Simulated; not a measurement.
# O3TiLa, PBE: a self-consistent calculation at fixed positions

Program: an electronic-structure code (development build), plane waves with its own PAW datasets. The cell matches entry 4124868 of the Crystallography Open Database, at 1.017 times its volume per atom.

## Input

Lengths are in Å, energies in eV and positions fractional. Keys for the starting density, mixing and convergence are left out.

```yaml
crystal:
  lattice:
    - [3.941517, 0.0, 0.0]
    - [0.0, 3.941517, 0.0]
    - [0.0, 0.0, 3.941517]
  atoms:
    - { symbol: O, position: [0.5, 0.5, 0.0] }
    - { symbol: O, position: [0.0, 0.5, 0.5] }
    - { symbol: O, position: [0.5, 0.0, 0.5] }
    - { symbol: Ti, position: [0.5, 0.5, 0.5] }
    - { symbol: La, position: [0.0, 0.0, 0.0] }
kpoints:
  mp_grid: { grid: [5, 5, 5], shift: [0.0, 0.0, 0.0] }
magnetization:
  spin_polarized: false
scf:
  occupations: { method: fermi_dirac }
  lower_state_search: "off"
hamiltonian:
  pseudopotentials: { kind: paw }
  xc: pbe
basis:
  ecutwfc: 420
```

## Result

- Free energy: -10460.5035 eV per cell, -2092.1007 eV per atom (its zero depends on the PAW datasets)
- Energy extrapolated to zero smearing: -10460.4522 eV per cell
- Valence electrons: 41
- k-points at the start of the run: 10
- Spin: not polarised

Electrons near each atom are the smooth valence density's integral over a sphere (radii in Å: O 0.95, Ti 1.40, La 1.40). The spheres may overlap, only waves up to 11 Å⁻¹ are summed, and the values aren't ionic charges.

| Atom | Electrons |
|---|---|
| O 1 | 5.73 |
| O 2 | 5.73 |
| O 3 | 5.73 |
| Ti 4 | 12.10 |
| La 5 | 8.14 |

Long-wave Fourier components of the smooth valence density, as the integral over the cell of the density times exp(-iG·r), in electrons:

| h k l | d, Å | Re | Im |
|---|---|---|---|
| 0 0 1 | 3.942 | -8.01 | 0.00 |
| 0 1 0 | 3.942 | -8.01 | 0.00 |
| 1 0 0 | 3.942 | -8.01 | 0.00 |
| 0 1 1 | 2.787 | 6.08 | 0.00 |
| 0 1 -1 | 2.787 | 6.08 | 0.00 |
| 1 0 1 | 2.787 | 6.08 | 0.00 |
| 1 0 -1 | 2.787 | 6.08 | 0.00 |
| 1 1 0 | 2.787 | 6.08 | 0.00 |
| 1 -1 0 | 2.787 | 6.08 | 0.00 |
| 1 1 1 | 2.276 | 7.32 | 0.00 |
| 1 1 -1 | 2.276 | 7.32 | 0.00 |
| 1 -1 1 | 2.276 | 7.32 | 0.00 |
| 1 -1 -1 | 2.276 | 7.32 | 0.00 |
| 0 0 2 | 1.971 | 15.0 | 0.00 |

This state isn't known to be the ground state.
